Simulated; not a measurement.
# O4Na4Cu4, a composed functional +U: a self-consistent calculation at fixed positions

Program: an electronic-structure code (development build), plane waves with its own PAW datasets. The cell is strained, with displaced atoms. It was generated, and needn't be a real material.

## Input

Lengths are in Å, energies in eV and positions fractional. Keys for the starting density, mixing and convergence are left out.

```yaml
crystal:
  lattice:
    - [0.000463, 5.1e-05, 4.745321]
    - [4.505524, -4.506688, 2.373051]
    - [4.50528, 4.506906, -2.372173]
  atoms:
    - { symbol: O, position: [0.006249, 0.29486, 0.301778] }
    - { symbol: O, position: [0.301347, 0.717595, 0.289585] }
    - { symbol: O, position: [0.996647, 0.712379, 0.698987] }
    - { symbol: O, position: [0.702556, 0.292056, 0.703218] }
    - { symbol: Na, position: [0.186924, 0.330029, 0.67198] }
    - { symbol: Na, position: [0.502521, 0.338764, 0.331935] }
    - { symbol: Na, position: [0.844483, 0.660726, 0.319438] }
    - { symbol: Na, position: [0.485758, 0.676241, 0.664896] }
    - { symbol: Cu, position: [0.16023, 0.012258, 0.306243] }
    - { symbol: Cu, position: [0.131359, 0.703668, 0.005397] }
    - { symbol: Cu, position: [0.861555, 0.995868, 0.709717] }
    - { symbol: Cu, position: [0.840368, 0.289432, 0.002519] }
kpoints:
  mp_grid: { grid: [4, 3, 3], shift: [0.5, 0.0, 0.0] }
magnetization:
  spin_polarized: false
scf:
  occupations: { method: fermi_dirac }
  lower_state_search: "off"
hamiltonian:
  pseudopotentials: { kind: paw }
  xc: { exchange: { rpw86: 0.9, rpbe: 0.1 }, correlation: pbesol }
  hubbard:
    projectors: all-electron-ortho-atomic
    sites: [{ species: Cu, l: d, u_eff: 2.69 }]
basis:
  ecutwfc: 420
```

## Result

- Free energy: -34910.3181 eV per cell, -2909.1932 eV per atom (its zero depends on the PAW datasets)
- Energy extrapolated to zero smearing: -34910.3180 eV per cell
- Valence electrons: 136
- k-points at the start of the run: 18
- Spin: not polarised

Electrons near each atom are the smooth valence density's integral over a sphere (radii in Å: O 0.95, Na 1.40, Cu 1.40). The spheres may overlap, only waves up to 11 Å⁻¹ are summed, and the values aren't ionic charges.

| Atom | Electrons |
|---|---|
| O 1 | 5.67 |
| O 2 | 5.66 |
| O 3 | 5.65 |
| O 4 | 5.63 |
| Na 5 | 8.41 |
| Na 6 | 8.39 |
| Na 7 | 8.38 |
| Na 8 | 8.38 |
| Cu 9 | 19.09 |
| Cu 10 | 18.93 |
| Cu 11 | 19.09 |
| Cu 12 | 18.85 |

Eigenvalues of the Hubbard occupation matrices (for one spin):

- Cu 9 3d: 0.86 1.00 1.00 1.00 1.00
- Cu 10 3d: 0.86 1.00 1.00 1.00 1.00
- Cu 11 3d: 0.85 0.99 1.00 1.00 1.00
- Cu 12 3d: 0.87 1.00 1.00 1.00 1.00

Long-wave Fourier components of the smooth valence density, as the integral over the cell of the density times exp(-iG·r), in electrons:

| h k l | d, Å | Re | Im |
|---|---|---|---|
| 0 0 1 | 6.373 | 2.57 | -0.67 |
| 0 1 0 | 6.372 | 4.03 | -0.83 |
| 0 1 -1 | 4.507 | -9.20 | -1.23 |
| 0 1 1 | 4.505 | -10.9 | 2.18 |
| 1 1 0 | 4.199 | 38.1 | 1.08 |
| 1 0 0 | 4.199 | 38.8 | -0.84 |
| 1 1 -1 | 4.199 | 40.8 | 1.15 |
| 1 0 -1 | 4.198 | 39.1 | 3.64 |
| 0 0 2 | 3.186 | -25.0 | 0.06 |
| 0 2 0 | 3.186 | -26.0 | -1.47 |
| 1 0 1 | 3.072 | -5.64 | 4.17 |
| 1 2 -1 | 3.072 | -3.82 | -5.72 |
| 1 1 1 | 3.072 | -8.94 | 5.69 |
| 1 2 0 | 3.072 | -7.95 | -5.50 |

This state isn't known to be the ground state.
